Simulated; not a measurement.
# LuO8V2Rb3Cl, a composed functional +U: a self-consistent calculation at fixed positions

Program: an electronic-structure code (development build), plane waves with its own PAW datasets. The cell is a crystal's, with a point defect. It was generated, and needn't be a real material.

## Input

Lengths are in Å, energies in eV and positions fractional. Keys for the starting density, mixing and convergence are left out.

```yaml
crystal:
  lattice:
    - [6.24795, 0.051725, -0.007732]
    - [-3.07918, 5.326577, 0.047417]
    - [-0.010008, 0.065086, 8.034871]
  symmetry: { detect: false, time_reversal: true }
  atoms:
    - { symbol: Lu, position: [0.988102, 0.001589, 0.507604] }
    - { symbol: O, position: [0.653499, 0.317136, 0.033129] }
    - { symbol: O, position: [0.327364, 0.675207, 0.959191] }
    - { symbol: V, position: [0.660811, 0.337216, 0.255335], spin: 2.0 }
    - { symbol: V, position: [0.330669, 0.66505, 0.752366], spin: 2.0 }
    - { symbol: Rb, position: [0.006916, 0.004346, 0.99503] }
    - { symbol: O, position: [0.350714, 0.18001, 0.330369] }
    - { symbol: O, position: [0.831653, 0.17367, 0.323004] }
    - { symbol: O, position: [0.829837, 0.664942, 0.324776] }
    - { symbol: O, position: [0.173882, 0.343675, 0.672054] }
    - { symbol: O, position: [0.173424, 0.829655, 0.675147] }
    - { symbol: O, position: [0.672753, 0.835423, 0.667019] }
    - { symbol: Rb, position: [0.661841, 0.331913, 0.693753] }
    - { symbol: Rb, position: [0.324398, 0.668533, 0.292549] }
    - { symbol: Cl, position: [0.48057, 0.958166, 0.001271] }
kpoints:
  mp_grid: { grid: [4, 4, 3], shift: [0.5, 0.5, 0.5] }
magnetization:
  spin_polarized: true
scf:
  occupations: { method: fermi_dirac }
  lower_state_search: standard
hamiltonian:
  pseudopotentials: { kind: paw }
  xc:
    exchange: { pbe: { weight: 1.0, kappa: 1.074, mu: 0.1765 } }
    correlation: { pbe: 1.0 }
  hubbard:
    projectors: all-electron-ortho-atomic
    sites: [{ species: V, l: d, u_eff: 4.76 }]
basis:
  ecutwfc: 420
```

## Result

- Free energy: -35801.1164 eV per cell, -2386.7411 eV per atom (its zero depends on the PAW datasets)
- Energy extrapolated to zero smearing: -35801.1153 eV per cell
- Valence electrons: 133
- k-points at the start of the run: 24
- Spin: collinear
- Total spin moment of the cell: about 1.0 μB

Electrons near each atom are the smooth valence density's integral over a sphere (radii in Å: Lu 1.40, O 0.95, V 1.40, Rb 1.40, Cl 1.28). The spheres may overlap, only waves up to 11 Å⁻¹ are summed, and the values aren't ionic charges. The spin moments are the program's own, from other spheres that don't overlap.

| Atom | Electrons | Spin moment, μB |
|---|---|---|
| Lu 1 | 22.90 | 0.00 |
| O 2 | 5.67 | 0.00 |
| O 3 | 6.05 | -0.02 |
| V 4 | 13.48 | 0.01 |
| V 5 | 13.71 | 0.72 |
| Rb 6 | 7.46 | 0.00 |
| O 7 | 5.64 | 0.00 |
| O 8 | 5.62 | 0.00 |
| O 9 | 5.62 | 0.00 |
| O 10 | 5.65 | -0.03 |
| O 11 | 5.66 | -0.03 |
| O 12 | 5.64 | -0.02 |
| Rb 13 | 7.49 | 0.00 |
| Rb 14 | 7.50 | 0.00 |
| Cl 15 | 7.12 | 0.01 |

Long-wave Fourier components of the smooth valence density, as its integral over the cell times exp(-iG·r), in electrons:

| h k l | d, Å | Re | Im |
|---|---|---|---|
| 0 0 1 | 8.034 | -19.3 | 1.40 |
| 1 0 0 | 5.435 | 4.11 | 0.05 |
| 1 -1 0 | 5.357 | 4.38 | 1.62 |
| 0 1 0 | 5.351 | 15.8 | 0.87 |
| 1 0 1 | 4.514 | -6.28 | -1.82 |
| 1 0 -1 | 4.489 | -42.9 | -5.12 |
| 0 1 1 | 4.488 | -32.2 | 3.38 |
| 1 -1 -1 | 4.479 | -7.00 | -1.59 |
| 1 -1 1 | 4.436 | -43.6 | 0.31 |
| 0 1 -1 | 4.421 | 3.98 | 0.50 |
| 0 0 2 | 4.017 | -7.13 | -1.53 |
| 1 0 2 | 3.240 | 25.3 | -0.34 |
| 0 1 2 | 3.238 | 31.9 | -2.25 |
| 1 -1 -2 | 3.230 | 24.2 | 3.78 |

This state isn't known to be the ground state.
